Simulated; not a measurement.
# KMg2Li2Si2, r2SCAN: a self-consistent calculation at fixed positions

Program: an electronic-structure code (development build), plane waves with its own PAW datasets. The cell is a known structure type with other elements put in, then strained and with its atoms displaced. It was generated, and needn't be a real material.

## Input

Lengths are in Å, energies in eV and positions fractional. Keys for the starting density, mixing and convergence are left out.

```yaml
crystal:
  lattice:
    - [2.352228, 4.043271, 0.028691]
    - [-2.310475, 4.019165, -0.054861]
    - [-2.165903, 1.303022, 8.732537]
  atoms:
    - { symbol: K, position: [0.962961, 0.034901, 0.97588] }
    - { symbol: Mg, position: [0.943563, 0.209527, 0.611099] }
    - { symbol: Mg, position: [0.088613, 0.739757, 0.408005] }
    - { symbol: Li, position: [0.398015, 0.130074, 0.305873] }
    - { symbol: Li, position: [0.55543, 0.85048, 0.770138] }
    - { symbol: Si, position: [0.796193, 0.450785, 0.285347] }
    - { symbol: Si, position: [0.273544, 0.531039, 0.731804] }
kpoints:
  mp_grid: { grid: [5, 5, 2], shift: [0.0, 0.0, 0.5] }
magnetization:
  spin_polarized: false
scf:
  occupations: { method: fermi_dirac }
  lower_state_search: "off"
hamiltonian:
  pseudopotentials: { kind: paw }
  xc: r2scan
basis:
  ecutwfc: 500
```

## Result

- Free energy: -7083.9787 eV per cell, -1011.9970 eV per atom (its zero depends on the PAW datasets)
- Energy extrapolated to zero smearing: -7083.9230 eV per cell
- Valence electrons: 43
- k-points at the start of the run: 25
- Spin: not polarised

Electrons near each atom are the smooth valence density's integral over a sphere (radii in Å: K 1.40, Mg 1.40, Li 1.40, Si 1.40). The spheres may overlap, only waves up to 11 Å⁻¹ are summed, and the values aren't ionic charges.

| Atom | Electrons |
|---|---|
| K 1 | 7.86 |
| Mg 2 | 8.89 |
| Mg 3 | 8.90 |
| Li 4 | 2.72 |
| Li 5 | 2.70 |
| Si 6 | 3.10 |
| Si 7 | 3.16 |

Long-wave Fourier components of the smooth valence density, as its integral over the cell times exp(-iG·r), in electrons:

| h k l | d, Å | Re | Im |
|---|---|---|---|
| 0 0 1 | 8.774 | -8.82 | 2.35 |
| 0 0 2 | 4.387 | 2.62 | 3.83 |
| 1 0 0 | 4.023 | 16.9 | -0.71 |
| 1 1 0 | 3.989 | 11.4 | -0.36 |
| 0 1 1 | 3.950 | 10.4 | 0.98 |
| 0 1 0 | 3.879 | 6.29 | -1.18 |
| 1 1 1 | 3.847 | 5.56 | 1.84 |
| 1 0 -1 | 3.844 | -2.77 | 2.34 |
| 1 0 1 | 3.495 | -7.79 | 3.75 |
| 1 1 -1 | 3.448 | -6.20 | -3.19 |
| 0 1 2 | 3.377 | -6.81 | 0.44 |
| 0 1 -1 | 3.248 | -0.90 | -3.21 |
| 1 1 2 | 3.190 | -1.16 | 1.33 |
| 1 0 -2 | 3.169 | 5.95 | 1.18 |

This state isn't known to be the ground state.
